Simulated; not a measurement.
# Ce2Cr2Ge6, PBE: a self-consistent calculation at fixed positions

Program: an electronic-structure code (development build), plane waves with its own PAW datasets. The cell is a known structure type with other elements put in, then strained and with its atoms displaced. It was generated, and needn't be a real material.

## Input

Lengths are in Å, energies in eV and positions fractional. Keys for the starting density, mixing and convergence are left out.

```yaml
crystal:
  lattice:
    - [3.199111, 5.429666, 0.217205]
    - [-3.024768, 5.329009, 0.062616]
    - [0.143758, 0.150236, 5.576896]
  atoms:
    - { symbol: Ce, position: [0.331613, 0.315416, 0.764133] }
    - { symbol: Ce, position: [0.693763, 0.653394, 0.231306] }
    - { symbol: Cr, position: [0.042801, 0.977088, 0.974737] }
    - { symbol: Cr, position: [0.038746, 0.971536, 0.521268] }
    - { symbol: Ge, position: [0.184847, 0.169794, 0.24049] }
    - { symbol: Ge, position: [0.843425, 0.324362, 0.748836] }
    - { symbol: Ge, position: [0.599536, 0.178112, 0.278959] }
    - { symbol: Ge, position: [0.816687, 0.767702, 0.746302] }
    - { symbol: Ge, position: [0.140358, 0.616519, 0.247829] }
    - { symbol: Ge, position: [0.419285, 0.795779, 0.721955] }
kpoints:
  mp_grid: { grid: [4, 4, 3], shift: [0.5, 0.0, 0.5] }
magnetization:
  spin_polarized: false
scf:
  occupations: { method: fermi_dirac }
  lower_state_search: "off"
hamiltonian:
  pseudopotentials: { kind: paw }
  xc: pbe
basis:
  ecutwfc: 420
```

## Result

- Free energy: -45678.8807 eV per cell, -4567.8881 eV per atom (its zero depends on the PAW datasets)
- Energy extrapolated to zero smearing: -45678.6315 eV per cell
- Valence electrons: 136
- k-points at the start of the run: 24
- Spin: not polarised

Electrons near each atom are the smooth valence density's integral over a sphere (radii in Å: Ce 1.40, Cr 1.40, Ge 1.40). The spheres may overlap, only waves up to 11 Å⁻¹ are summed, and the values aren't ionic charges.

| Atom | Electrons |
|---|---|
| Ce 1 | 9.42 |
| Ce 2 | 9.46 |
| Cr 3 | 13.66 |
| Cr 4 | 13.76 |
| Ge 5 | 13.22 |
| Ge 6 | 13.27 |
| Ge 7 | 12.91 |
| Ge 8 | 13.13 |
| Ge 9 | 13.13 |
| Ge 10 | 13.20 |

Long-wave Fourier components of the smooth valence density, as its integral over the cell times exp(-iG·r), in electrons:

| h k l | d, Å | Re | Im |
|---|---|---|---|
| 0 0 1 | 5.566 | -2.07 | 3.65 |
| 1 0 0 | 5.452 | 20.2 | -3.73 |
| 1 1 0 | 5.372 | 7.48 | -4.33 |
| 0 1 0 | 5.311 | 17.2 | 2.54 |
| 1 0 1 | 4.038 | -10.5 | -0.64 |
| 1 1 1 | 3.969 | 15.4 | 4.39 |
| 0 1 -1 | 3.875 | 10.8 | -2.75 |
| 0 1 1 | 3.811 | -14.6 | 0.75 |
| 1 1 -1 | 3.769 | -19.2 | -6.90 |
| 1 0 -1 | 3.766 | 16.5 | -1.96 |
| 2 1 0 | 3.144 | 14.2 | -4.97 |
| 1 -1 0 | 3.108 | 11.0 | -8.56 |
| 1 2 0 | 3.063 | 15.2 | -9.59 |
| 2 1 1 | 2.824 | 2.47 | 5.93 |

This state isn't known to be the ground state.
